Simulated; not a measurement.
# Cu6S4K2, PBE: a self-consistent calculation at fixed positions

Program: an electronic-structure code (development build), plane waves with its own PAW datasets. The cell is strained, with displaced atoms. It was generated, and needn't be a real material.

## Input

Lengths are in Å, energies in eV and positions fractional. Keys for the starting density, mixing and convergence are left out.

```yaml
crystal:
  lattice:
    - [0.055161, 3.92583, 0.003124]
    - [7.337866, -1.859659, 0.001195]
    - [3.25046, 0.039667, -7.478331]
  atoms:
    - { symbol: Cu, position: [0.062495, 0.102119, 0.604518] }
    - { symbol: Cu, position: [0.926211, 0.870271, 0.396928] }
    - { symbol: S, position: [0.145323, 0.380738, 0.325564] }
    - { symbol: S, position: [0.781475, 0.625934, 0.684625] }
    - { symbol: Cu, position: [0.68802, 0.384322, 0.576647] }
    - { symbol: Cu, position: [0.315695, 0.597461, 0.442918] }
    - { symbol: K, position: [0.095009, 0.253053, 0.946877] }
    - { symbol: K, position: [0.886349, 0.726455, 0.03609] }
    - { symbol: Cu, position: [0.589578, 0.192515, 0.365473] }
    - { symbol: Cu, position: [0.403698, 0.800055, 0.661795] }
    - { symbol: S, position: [0.527882, 0.038201, 0.763288] }
    - { symbol: S, position: [0.504691, 0.958645, 0.243438] }
kpoints:
  mp_grid: { grid: [5, 3, 3], shift: [0.0, 0.0, 0.0] }
magnetization:
  spin_polarized: false
scf:
  occupations: { method: gaussian, width: 0.016 }
  lower_state_search: "off"
hamiltonian:
  pseudopotentials: { kind: paw }
  xc: pbe
basis:
  ecutwfc: 420
```

## Result

- Free energy: -46439.9640 eV per cell, -3869.9970 eV per atom (its zero depends on the PAW datasets)
- Energy extrapolated to zero smearing: -46439.9640 eV per cell
- Valence electrons: 156
- k-points at the start of the run: 23
- Spin: not polarised

Electrons near each atom are the smooth valence density's integral over a sphere (radii in Å: Cu 1.40, S 1.32, K 1.40). The spheres may overlap, only waves up to 11 Å⁻¹ are summed, and the values aren't ionic charges.

| Atom | Electrons |
|---|---|
| Cu 1 | 18.73 |
| Cu 2 | 18.78 |
| S 3 | 5.49 |
| S 4 | 5.51 |
| Cu 5 | 18.65 |
| Cu 6 | 18.69 |
| K 7 | 7.86 |
| K 8 | 7.85 |
| Cu 9 | 18.71 |
| Cu 10 | 18.81 |
| S 11 | 5.52 |
| S 12 | 5.49 |

Long-wave Fourier components of the smooth valence density, as the integral over the cell of the density times exp(-iG·r), in electrons:

| h k l | d, Å | Re | Im |
|---|---|---|---|
| 0 0 1 | 7.479 | -71.8 | 4.93 |
| 0 1 0 | 6.754 | 11.8 | 1.15 |
| 0 1 1 | 6.451 | -3.24 | 1.91 |
| 0 1 -1 | 4.242 | 2.27 | 0.83 |
| 0 1 2 | 4.020 | -14.2 | -2.33 |
| 1 0 0 | 3.796 | -4.81 | 2.61 |
| 1 -1 0 | 3.743 | -1.63 | 0.43 |
| 0 0 2 | 3.740 | 18.6 | 0.58 |
| 0 2 1 | 3.675 | -5.94 | -0.87 |
| 1 0 1 | 3.546 | 17.1 | -2.31 |
| 1 -1 -1 | 3.507 | 7.66 | 1.13 |
| 0 2 0 | 3.377 | -18.4 | -1.02 |
| 1 0 -1 | 3.243 | 4.46 | 1.13 |
| 0 2 2 | 3.225 | 4.39 | -9.59 |

This state isn't known to be the ground state.
